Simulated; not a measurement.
# AgSnB2O6Se4Cr2Cu2, PBE: a self-consistent calculation at fixed positions

Program: an electronic-structure code (development build), plane waves with its own PAW datasets. The cell is a stack of two films. It was generated, and needn't be a real material.

## Input

Lengths are in Å, energies in eV and positions fractional. Keys for the starting density, mixing and convergence are left out.

```yaml
crystal:
  lattice:
    - [6.748969, -0.094577, 0.111451]
    - [0.063434, -4.285134, -0.036385]
    - [0.177721, 0.086508, 10.573052]
  atoms:
    - { symbol: Ag, position: [0.339348, 0.25905, 0.25698] }
    - { symbol: Sn, position: [0.847674, 0.756248, 0.253755] }
    - { symbol: B, position: [0.902914, 0.240336, 0.068963] }
    - { symbol: B, position: [0.433606, 0.764296, 0.063304] }
    - { symbol: O, position: [0.006289, 0.107637, 0.17358] }
    - { symbol: O, position: [0.913985, 0.54875, 0.068739] }
    - { symbol: O, position: [0.154465, 0.617437, 0.344632] }
    - { symbol: O, position: [0.683628, 0.422716, 0.337659] }
    - { symbol: O, position: [0.420644, 0.47301, 0.049128] }
    - { symbol: O, position: [0.533432, 0.899178, 0.171097] }
    - { symbol: Se, position: [0.136962, 0.310169, 0.481872] }
    - { symbol: Se, position: [0.282636, 0.808672, 0.752971] }
    - { symbol: Se, position: [0.627741, 0.809834, 0.686488] }
    - { symbol: Se, position: [0.770666, 0.310779, 0.955014] }
    - { symbol: Cr, position: [0.432679, 0.322714, 0.623786] }
    - { symbol: Cr, position: [0.579376, 0.799321, 0.895053] }
    - { symbol: Cu, position: [0.982335, 0.822225, 0.613665] }
    - { symbol: Cu, position: [0.131483, 0.322977, 0.883886] }
kpoints:
  mp_grid: { grid: [3, 4, 2], shift: [0.5, 0.0, 0.0] }
magnetization:
  spin_polarized: false
scf:
  occupations: { method: fermi_dirac }
  lower_state_search: "off"
hamiltonian:
  pseudopotentials: { kind: paw }
  xc: pbe
basis:
  ecutwfc: 420
```

## Result

- Free energy: -59197.1937 eV per cell, -3288.7330 eV per atom (its zero depends on the PAW datasets)
- Energy extrapolated to zero smearing: -59196.9836 eV per cell
- Valence electrons: 205
- k-points at the start of the run: 14
- Spin: not polarised

Electrons near each atom are the smooth valence density's integral over a sphere (radii in Å: Ag 1.40, Sn 1.40, B 1.15, O 0.95, Se 1.40, Cr 1.40, Cu 1.40). The spheres may overlap, only waves up to 11 Å⁻¹ are summed, and the values aren't ionic charges.

| Atom | Electrons |
|---|---|
| Ag 1 | 17.98 |
| Sn 2 | 12.22 |
| B 3 | 5.54 |
| B 4 | 4.70 |
| O 5 | 5.76 |
| O 6 | 5.98 |
| O 7 | 5.53 |
| O 8 | 5.46 |
| O 9 | 5.85 |
| O 10 | 5.70 |
| Se 11 | 14.99 |
| Se 12 | 15.14 |
| Se 13 | 15.32 |
| Se 14 | 16.04 |
| Cr 15 | 13.02 |
| Cr 16 | 13.60 |
| Cu 17 | 18.23 |
| Cu 18 | 18.14 |

Long-wave Fourier components of the smooth valence density, as its integral over the cell times exp(-iG·r), in electrons:

| h k l | d, Å | Re | Im |
|---|---|---|---|
| 0 0 1 | 10.568 | 8.63 | 16.0 |
| 1 0 0 | 6.744 | 3.71 | -13.3 |
| 1 0 1 | 5.774 | -5.62 | 11.6 |
| 1 0 -1 | 5.600 | -13.2 | 24.6 |
| 0 0 2 | 5.284 | -18.1 | -6.73 |
| 0 1 0 | 4.283 | -12.2 | -2.77 |
| 1 0 2 | 4.229 | 28.7 | 15.2 |
| 1 0 -2 | 4.093 | 11.7 | 6.61 |
| 0 1 -1 | 3.994 | 17.4 | -20.6 |
| 0 1 1 | 3.946 | -30.7 | 0.08 |
| 1 1 0 | 3.664 | -33.3 | 1.80 |
| 1 -1 0 | 3.569 | 26.2 | 13.3 |
| 0 0 3 | 3.522 | 17.2 | 42.2 |
| 1 1 1 | 3.466 | 14.8 | -22.9 |

This state isn't known to be the ground state.
